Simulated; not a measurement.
# PdHgCl5BrCs2, PBE +U: a self-consistent calculation at fixed positions

Program: an electronic-structure code (development build), plane waves with its own PAW datasets. The cell is a crystal's, with a point defect. It was generated, and needn't be a real material.

## Input

Lengths are in Å, energies in eV and positions fractional. Keys for the starting density, mixing and convergence are left out.

```yaml
crystal:
  lattice:
    - [-3.8e-05, 7.547581, 5.0e-05]
    - [7.547432, -3.8e-05, -1.0e-05]
    - [3.773704, 3.773735, -5.521258]
  atoms:
    - { symbol: Pd, position: [0.976163, 0.995722, 0.009868] }
    - { symbol: Hg, position: [0.493357, 0.510034, 0.009955] }
    - { symbol: Cl, position: [0.318938, 0.291246, 0.41329] }
    - { symbol: Br, position: [0.749008, 0.728889, 0.545629] }
    - { symbol: Cs, position: [0.740605, 0.239912, 0.507359] }
    - { symbol: Cs, position: [0.25264, 0.736223, 0.489864] }
    - { symbol: Cl, position: [0.219978, 0.214855, 0.009448] }
    - { symbol: Cl, position: [0.201607, 0.780305, 0.012262] }
    - { symbol: Cl, position: [0.78568, 0.77298, 0.017067] }
    - { symbol: Cl, position: [0.770839, 0.21169, 0.992779] }
kpoints:
  mp_grid: { grid: [3, 3, 3], shift: [0.0, 0.0, 0.5] }
magnetization:
  spin_polarized: false
scf:
  occupations: { method: fermi_dirac }
  lower_state_search: "off"
hamiltonian:
  pseudopotentials: { kind: paw }
  xc: pbe
  hubbard:
    projectors: all-electron-ortho-atomic
    sites: [{ species: Pd, l: d, u: 3.14, j: 0.53 }]
total_charge: -2
basis:
  ecutwfc: 420
```

## Result

- Free energy: -40306.4453 eV per cell, -4030.6445 eV per atom (its zero depends on the PAW datasets)
- Energy extrapolated to zero smearing: -40306.4127 eV per cell
- Valence electrons: 100
- k-points at the start of the run: 14
- Spin: not polarised

Electrons near each atom are the smooth valence density's integral over a sphere (radii in Å: Pd 1.40, Hg 1.40, Cl 1.28, Br 1.40, Cs 1.40). The spheres may overlap, only waves up to 11 Å⁻¹ are summed, and the values aren't ionic charges.

| Atom | Electrons |
|---|---|
| Pd 1 | 17.73 |
| Hg 2 | 18.75 |
| Cl 3 | 6.37 |
| Br 4 | 6.17 |
| Cs 5 | 6.71 |
| Cs 6 | 6.71 |
| Cl 7 | 6.26 |
| Cl 8 | 6.30 |
| Cl 9 | 6.41 |
| Cl 10 | 6.36 |

Eigenvalues of the Hubbard occupation matrices (for one spin):

- Pd 1 4d: 0.80 0.95 0.98 0.99 0.99

Long-wave Fourier components of the smooth valence density, as its integral over the cell times exp(-iG·r), in electrons:

| h k l | d, Å | Re | Im |
|---|---|---|---|
| 1 0 0 | 6.231 | 0.33 | 2.15 |
| 1 0 1 | 6.231 | 0.56 | 2.06 |
| 0 1 1 | 6.231 | 2.72 | 1.70 |
| 0 1 0 | 6.231 | 0.84 | 1.57 |
| 0 0 1 | 5.521 | 33.7 | -4.72 |
| 1 -1 0 | 5.337 | 32.4 | 1.39 |
| 1 1 1 | 5.337 | 32.3 | -0.80 |
| 1 -1 -1 | 3.837 | 30.3 | 6.45 |
| 1 1 0 | 3.837 | 29.9 | 6.16 |
| 1 -1 1 | 3.837 | 29.6 | -0.59 |
| 1 1 2 | 3.837 | 29.8 | 1.55 |
| 2 0 1 | 3.774 | 27.8 | 1.05 |
| 0 2 1 | 3.774 | 28.4 | -1.72 |
| 1 0 -1 | 3.308 | 7.40 | 0.52 |

This state isn't known to be the ground state.
